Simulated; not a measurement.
# BaZrFe4O8, r2SCAN: a self-consistent calculation at fixed positions

Program: an electronic-structure code (development build), plane waves with its own PAW datasets. The cell is a known structure type with other elements put in, at an estimated volume. It was generated, and needn't be a real material.

## Input

Lengths are in Å, energies in eV and positions fractional. Keys for the starting density, mixing and convergence are left out.

```yaml
crystal:
  lattice:
    - [5.383878, 0.0, 0.0]
    - [-2.691939, 4.662576, 0.0]
    - [0.0, 0.0, 7.67006]
  atoms:
    - { symbol: Ba, position: [0.0, 0.0, 0.0] }
    - { symbol: Zr, position: [0.0, 0.0, 0.5] }
    - { symbol: Fe, position: [0.3333, 0.6667, 0.2364] }
    - { symbol: Fe, position: [0.3333, 0.6667, 0.7636] }
    - { symbol: Fe, position: [0.6667, 0.3333, 0.7636] }
    - { symbol: Fe, position: [0.6667, 0.3333, 0.2364] }
    - { symbol: O, position: [0.3333, 0.6667, 0.0] }
    - { symbol: O, position: [0.6667, 0.3333, 0.0] }
    - { symbol: O, position: [0.3297, 0.0, 0.3092] }
    - { symbol: O, position: [0.0, 0.3297, 0.3092] }
    - { symbol: O, position: [0.6703, 0.6703, 0.3092] }
    - { symbol: O, position: [0.0, 0.6703, 0.6908] }
    - { symbol: O, position: [0.6703, 0.0, 0.6908] }
    - { symbol: O, position: [0.3297, 0.3297, 0.6908] }
kpoints:
  mp_grid: { grid: [4, 4, 3], shift: [0.0, 0.0, 0.5] }
magnetization:
  spin_polarized: false
scf:
  occupations: { method: methfessel_paxton, width: 0.0499 }
  lower_state_search: "off"
hamiltonian:
  pseudopotentials: { kind: paw }
  xc: r2scan
basis:
  ecutwfc: 500
```

## Result

- Free energy: -32651.9907 eV per cell, -2332.2851 eV per atom (its zero depends on the PAW datasets)
- Energy extrapolated to zero smearing: -32651.9901 eV per cell
- Valence electrons: 134
- k-points at the start of the run: 17
- Spin: not polarised

Electrons near each atom are the smooth valence density's integral over a sphere (radii in Å: Ba 1.40, Zr 1.40, Fe 1.40, O 0.95). The spheres may overlap, only waves up to 11 Å⁻¹ are summed, and the values aren't ionic charges.

| Atom | Electrons |
|---|---|
| Ba 1 | 7.32 |
| Zr 2 | 9.70 |
| Fe 3 | 16.56 |
| Fe 4 | 16.56 |
| Fe 5 | 16.56 |
| Fe 6 | 16.56 |
| O 7 | 5.69 |
| O 8 | 5.69 |
| O 9 | 5.70 |
| O 10 | 5.70 |
| O 11 | 5.70 |
| O 12 | 5.70 |
| O 13 | 5.70 |
| O 14 | 5.70 |

Long-wave Fourier components of the smooth valence density, as its integral over the cell times exp(-iG·r), in electrons:

| h k l | d, Å | Re | Im |
|---|---|---|---|
| 0 0 1 | 7.670 | 1.89 | 0.00 |
| 0 1 0 | 4.663 | -17.7 | 0.00 |
| 1 0 0 | 4.663 | -17.7 | 0.00 |
| 1 -1 0 | 4.663 | -17.7 | 0.00 |
| 0 1 1 | 3.984 | -9.82 | 0.00 |
| 0 1 -1 | 3.984 | -9.82 | 0.00 |
| 1 0 1 | 3.984 | -9.82 | 0.00 |
| 1 0 -1 | 3.984 | -9.82 | 0.00 |
| 1 -1 1 | 3.984 | -9.84 | 0.00 |
| 1 -1 -1 | 3.984 | -9.84 | 0.00 |
| 0 0 2 | 3.835 | -50.1 | 0.00 |
| 0 1 2 | 2.962 | 26.4 | 0.00 |
| 0 1 -2 | 2.962 | 26.4 | 0.00 |
| 1 0 2 | 2.962 | 26.4 | 0.00 |

This state isn't known to be the ground state.
